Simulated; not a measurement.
# Er2Cl2O4H4, PBE: a self-consistent calculation at fixed positions

Program: an electronic-structure code (development build), plane waves with its own PAW datasets. The cell is strained, with displaced atoms. It was generated, and needn't be a real material.

## Input

Lengths are in Å, energies in eV and positions fractional. Keys for the starting density, mixing and convergence are left out.

```yaml
crystal:
  lattice:
    - [6.152616, 0.010352, -0.007645]
    - [0.005987, 3.555908, 0.103649]
    - [-1.837557, 0.17945, 6.33852]
  atoms:
    - { symbol: Er, position: [0.283635, 0.253405, 0.109899] }
    - { symbol: Er, position: [0.714547, 0.75071, 0.888256] }
    - { symbol: Cl, position: [0.229525, 0.74444, 0.426863] }
    - { symbol: Cl, position: [0.768621, 0.252535, 0.573931] }
    - { symbol: O, position: [0.107116, 0.744985, 0.911686] }
    - { symbol: O, position: [0.892513, 0.249767, 0.091468] }
    - { symbol: H, position: [0.134182, 0.746748, 0.767976] }
    - { symbol: H, position: [0.867867, 0.250346, 0.230394] }
    - { symbol: O, position: [0.546074, 0.752385, 0.164447] }
    - { symbol: O, position: [0.45295, 0.251627, 0.838913] }
    - { symbol: H, position: [0.655232, 0.750456, 0.299069] }
    - { symbol: H, position: [0.345503, 0.252705, 0.699933] }
kpoints:
  mp_grid: { grid: [3, 5, 3], shift: [0.5, 0.5, 0.0] }
magnetization:
  spin_polarized: false
scf:
  occupations: { method: fermi_dirac }
  lower_state_search: "off"
hamiltonian:
  pseudopotentials: { kind: paw }
  xc: pbe
basis:
  ecutwfc: 420
```

## Result

- Free energy: -28676.2233 eV per cell, -2389.6853 eV per atom (its zero depends on the PAW datasets)
- Energy extrapolated to zero smearing: -28675.5889 eV per cell
- Valence electrons: 86
- k-points at the start of the run: 23
- Spin: not polarised

Electrons near each atom are the smooth valence density's integral over a sphere (radii in Å: Er 1.40, Cl 1.28, O 0.95, H 0.66). The spheres may overlap, only waves up to 11 Å⁻¹ are summed, and the values aren't ionic charges.

| Atom | Electrons |
|---|---|
| Er 1 | 19.99 |
| Er 2 | 19.98 |
| Cl 3 | 6.24 |
| Cl 4 | 6.25 |
| O 5 | 5.86 |
| O 6 | 5.89 |
| H 7 | 0.95 |
| H 8 | 1.04 |
| O 9 | 5.89 |
| O 10 | 5.88 |
| H 11 | 1.09 |
| H 12 | 1.05 |

Long-wave Fourier components of the smooth valence density, as the integral over the cell of the density times exp(-iG·r), in electrons:

| h k l | d, Å | Re | Im |
|---|---|---|---|
| 0 0 1 | 6.328 | 34.3 | 0.04 |
| 1 0 0 | 5.906 | -8.62 | -0.06 |
| 1 0 -1 | 5.087 | 14.2 | -0.02 |
| 1 0 1 | 3.817 | -21.5 | -0.38 |
| 0 1 0 | 3.551 | -0.63 | -0.01 |
| 1 0 -2 | 3.185 | 21.7 | -0.22 |
| 0 1 1 | 3.177 | -12.9 | -0.08 |
| 0 0 2 | 3.164 | 7.76 | 0.02 |
| 1 1 0 | 3.070 | -18.5 | 0.45 |
| 0 1 -1 | 3.023 | 12.4 | -0.23 |
| 2 0 -1 | 3.020 | -15.9 | 0.06 |
| 1 -1 0 | 3.018 | 18.2 | 0.72 |
| 1 -1 -1 | 2.954 | 15.6 | 0.22 |
| 2 0 0 | 2.953 | -23.6 | -0.32 |

This state isn't known to be the ground state. Spin polarisation was switched off, and a magnetic state may lie much lower.
